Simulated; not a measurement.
# AlF6Pt, r2SCAN0: a self-consistent calculation at fixed positions

Program: an electronic-structure code (development build), plane waves with its own PAW datasets. The cell is a known structure type with other elements put in, at an estimated volume. It was generated, and needn't be a real material.

## Input

Lengths are in Å, energies in eV and positions fractional. Keys for the starting density, mixing and convergence are left out.

```yaml
crystal:
  lattice:
    - [4.979144, 0.0, 0.0]
    - [-2.489572, 4.31207, 0.0]
    - [-2.489572, 1.437357, 4.605456]
  atoms:
    - { symbol: Al, position: [0.5, 0.5, 0.5] }
    - { symbol: F, position: [0.242, 0.118, 0.751] }
    - { symbol: F, position: [0.882, 0.373, 0.751] }
    - { symbol: F, position: [0.627, 0.758, 0.751] }
    - { symbol: F, position: [0.758, 0.882, 0.249] }
    - { symbol: F, position: [0.118, 0.627, 0.249] }
    - { symbol: F, position: [0.373, 0.242, 0.249] }
    - { symbol: Pt, position: [0.0, 0.0, 0.0] }
kpoints:
  mp_grid: { grid: [3, 3, 2], shift: [0, 0, 0] }
magnetization:
  spin_polarized: false
scf:
  occupations: { method: fermi_dirac }
hamiltonian:
  pseudopotentials: { kind: paw }
  xc: r2scan0
basis:
  ecutwfc: 500
```

## Result

The hybrid ran on the mesh above. Its free energy and density were then corrected to a 5×5×4 mesh, by adding the change that an r2SCAN run showed between the two meshes.

- Free energy: -17929.2155 eV per cell, -2241.1519 eV per atom (its zero depends on the PAW datasets)
- Valence electrons: 63
- k-points at the start of the run: 10
- Spin: not polarised

Electrons near each atom are the smooth valence density's integral over a sphere (radii in Å: Al 1.40, F 0.96, Pt 1.40). The spheres may overlap, only waves up to 11 Å⁻¹ are summed, and the values aren't ionic charges.

| Atom | Electrons |
|---|---|
| Al 1 | 2.55 |
| F 2 | 6.82 |
| F 3 | 6.82 |
| F 4 | 6.82 |
| F 5 | 6.82 |
| F 6 | 6.82 |
| F 7 | 6.82 |
| Pt 8 | 17.82 |

Long-wave Fourier components of the smooth valence density, as its integral over the cell times exp(-iG·r), in electrons:

| h k l | d, Å | Re | Im |
|---|---|---|---|
| 0 0 1 | 4.606 | 13.1 | 0.00 |
| 0 1 0 | 4.116 | 13.4 | 0.00 |
| 1 0 0 | 4.116 | 13.4 | 0.00 |
| 1 -1 -1 | 4.116 | 13.4 | 0.00 |
| 0 1 1 | 3.658 | 17.6 | 0.00 |
| 1 0 -1 | 3.658 | 17.6 | 0.00 |
| 1 -1 0 | 3.658 | 17.6 | 0.00 |
| 0 1 -1 | 2.696 | 5.73 | 0.00 |
| 1 0 1 | 2.696 | 5.73 | 0.00 |
| 1 -1 -2 | 2.696 | 5.72 | 0.00 |
| 1 1 0 | 2.490 | -4.94 | 0.00 |
| 1 -2 -1 | 2.490 | -4.92 | 0.00 |
| 2 -1 -1 | 2.490 | -4.92 | 0.00 |
| 0 1 2 | 2.327 | 7.39 | 0.00 |

This state isn't known to be the ground state.
